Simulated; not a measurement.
# PtF6Ni, r2SCAN: a self-consistent calculation at fixed positions

Program: an electronic-structure code (development build), plane waves with its own PAW datasets. The cell is a known structure type with other elements put in, at an estimated volume. It was generated, and needn't be a real material.

## Input

Lengths are in Å, energies in eV and positions fractional. Keys for the starting density, mixing and convergence are left out.

```yaml
crystal:
  lattice:
    - [2.487146, 4.307857, 0.0]
    - [-2.487146, 4.307857, 0.0]
    - [0.0, -2.871904, 4.60139]
  atoms:
    - { symbol: Pt, position: [0.0, 0.0, 0.0] }
    - { symbol: F, position: [0.234, 0.644, 0.745] }
    - { symbol: F, position: [0.867, 0.234, 0.745] }
    - { symbol: F, position: [0.644, 0.867, 0.745] }
    - { symbol: F, position: [0.766, 0.356, 0.255] }
    - { symbol: F, position: [0.133, 0.766, 0.255] }
    - { symbol: F, position: [0.356, 0.133, 0.255] }
    - { symbol: Ni, position: [0.5, 0.5, 0.5], spin: 2.0 }
kpoints:
  mp_grid: { grid: [5, 5, 4], shift: [0.5, 0.5, 0.5] }
magnetization:
  spin_polarized: true
scf:
  occupations: { method: fermi_dirac }
hamiltonian:
  pseudopotentials: { kind: paw }
  xc: r2scan
basis:
  ecutwfc: 500
```

## Result

- Free energy: -23237.4020 eV per cell, -2904.6753 eV per atom (its zero depends on the PAW datasets)
- Energy extrapolated to zero smearing: -23237.4020 eV per cell
- Valence electrons: 78
- k-points at the start of the run: 50
- Spin: collinear
- Total spin moment of the cell: about 2.0 μB

Electrons near each atom are the smooth valence density's integral over a sphere (radii in Å: Pt 1.40, F 0.96, Ni 1.38). The spheres may overlap, only waves up to 11 Å⁻¹ are summed, and the values aren't ionic charges. The spin moments are the program's own, from other spheres that don't overlap.

| Atom | Electrons | Spin moment, μB |
|---|---|---|
| Pt 1 | 17.99 | 0.04 |
| F 2 | 6.80 | 0.03 |
| F 3 | 6.80 | 0.03 |
| F 4 | 6.80 | 0.03 |
| F 5 | 6.80 | 0.03 |
| F 6 | 6.80 | 0.03 |
| F 7 | 6.80 | 0.03 |
| Ni 8 | 17.80 | 1.69 |

Long-wave Fourier components of the smooth valence density, as its integral over the cell times exp(-iG·r), in electrons:

| h k l | d, Å | Re | Im |
|---|---|---|---|
| 0 0 1 | 4.601 | -2.76 | 0.00 |
| 0 1 0 | 4.112 | 0.03 | 0.00 |
| 1 0 0 | 4.112 | 0.03 | 0.00 |
| 1 1 -1 | 4.112 | 0.03 | 0.00 |
| 0 1 -1 | 3.655 | 32.9 | 0.00 |
| 1 1 0 | 3.655 | 32.9 | 0.00 |
| 1 0 -1 | 3.655 | 32.9 | 0.00 |
| 0 1 1 | 2.693 | 16.7 | 0.00 |
| 1 0 1 | 2.693 | 16.7 | 0.00 |
| 1 1 -2 | 2.693 | 16.7 | 0.00 |
| 1 2 -1 | 2.487 | 7.86 | 0.00 |
| 1 -1 0 | 2.487 | 7.86 | 0.00 |
| 2 1 -1 | 2.487 | 7.86 | 0.00 |
| 1 1 1 | 2.324 | -5.30 | 0.00 |

This state isn't known to be the ground state.
